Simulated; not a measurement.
# NaScTe2, PBE: a self-consistent calculation at fixed positions

Program: an electronic-structure code (development build), plane waves with its own PAW datasets. The cell is a known structure type with other elements put in, at an estimated volume, with no exact symmetry. It was generated, and needn't be a real material.

## Input

Lengths are in Å, energies in eV and positions fractional. Keys for the starting density, mixing and convergence are left out.

```yaml
crystal:
  lattice:
    - [4.20187962, -0.00852384, -0.03225649]
    - [-2.10832172, 3.647577, -0.02474149]
    - [-2.16079363, 1.13473249, 7.54789248]
  atoms:
    - { symbol: Na, position: [0.981514, 0.950563, 0.044627] }
    - { symbol: Sc, position: [0.558245, 0.526083, 0.484468] }
    - { symbol: Te, position: [0.219059, 0.748636, 0.738504] }
    - { symbol: Te, position: [0.760965, 0.246339, 0.252526] }
kpoints:
  mp_grid: { grid: [5, 5, 3], shift: [0.5, 0.0, 0.5] }
magnetization:
  spin_polarized: false
scf:
  occupations: { method: methfessel_paxton, width: 0.1283 }
  lower_state_search: "off"
hamiltonian:
  pseudopotentials: { kind: paw }
  xc: pbe
basis:
  ecutwfc: 420
```

## Result

- Free energy: -17586.4156 eV per cell, -4396.6039 eV per atom (its zero depends on the PAW datasets)
- Energy extrapolated to zero smearing: -17586.4156 eV per cell
- Valence electrons: 52
- k-points at the start of the run: 38
- Spin: not polarised

Electrons near each atom are the smooth valence density's integral over a sphere (radii in Å: Na 1.40, Sc 1.40, Te 1.40). The spheres may overlap, only waves up to 11 Å⁻¹ are summed, and the values aren't ionic charges.

| Atom | Electrons |
|---|---|
| Na 1 | 8.34 |
| Sc 2 | 9.35 |
| Te 3 | 14.15 |
| Te 4 | 14.27 |

Long-wave Fourier components of the smooth valence density, as its integral over the cell times exp(-iG·r), in electrons:

| h k l | d, Å | Re | Im |
|---|---|---|---|
| 0 0 1 | 7.543 | -2.97 | -3.26 |
| 0 0 2 | 3.772 | -9.06 | -3.71 |
| 0 1 0 | 3.609 | -0.17 | 3.33 |
| 1 -1 -1 | 3.601 | -1.84 | 2.68 |
| 1 0 0 | 3.573 | 3.24 | 3.60 |
| 1 0 -1 | 3.484 | -8.46 | -1.17 |
| 1 -1 0 | 3.469 | -7.26 | -3.78 |
| 0 1 1 | 3.445 | -7.14 | -1.20 |
| 0 1 -1 | 3.094 | 31.1 | 1.85 |
| 1 -1 -2 | 3.068 | 31.3 | -0.25 |
| 1 0 1 | 3.023 | 31.1 | -1.06 |
| 1 0 -2 | 2.868 | -0.79 | 7.34 |
| 1 -1 1 | 2.837 | 3.12 | -2.05 |
| 0 1 2 | 2.807 | 1.82 | -1.64 |

This state isn't known to be the ground state.
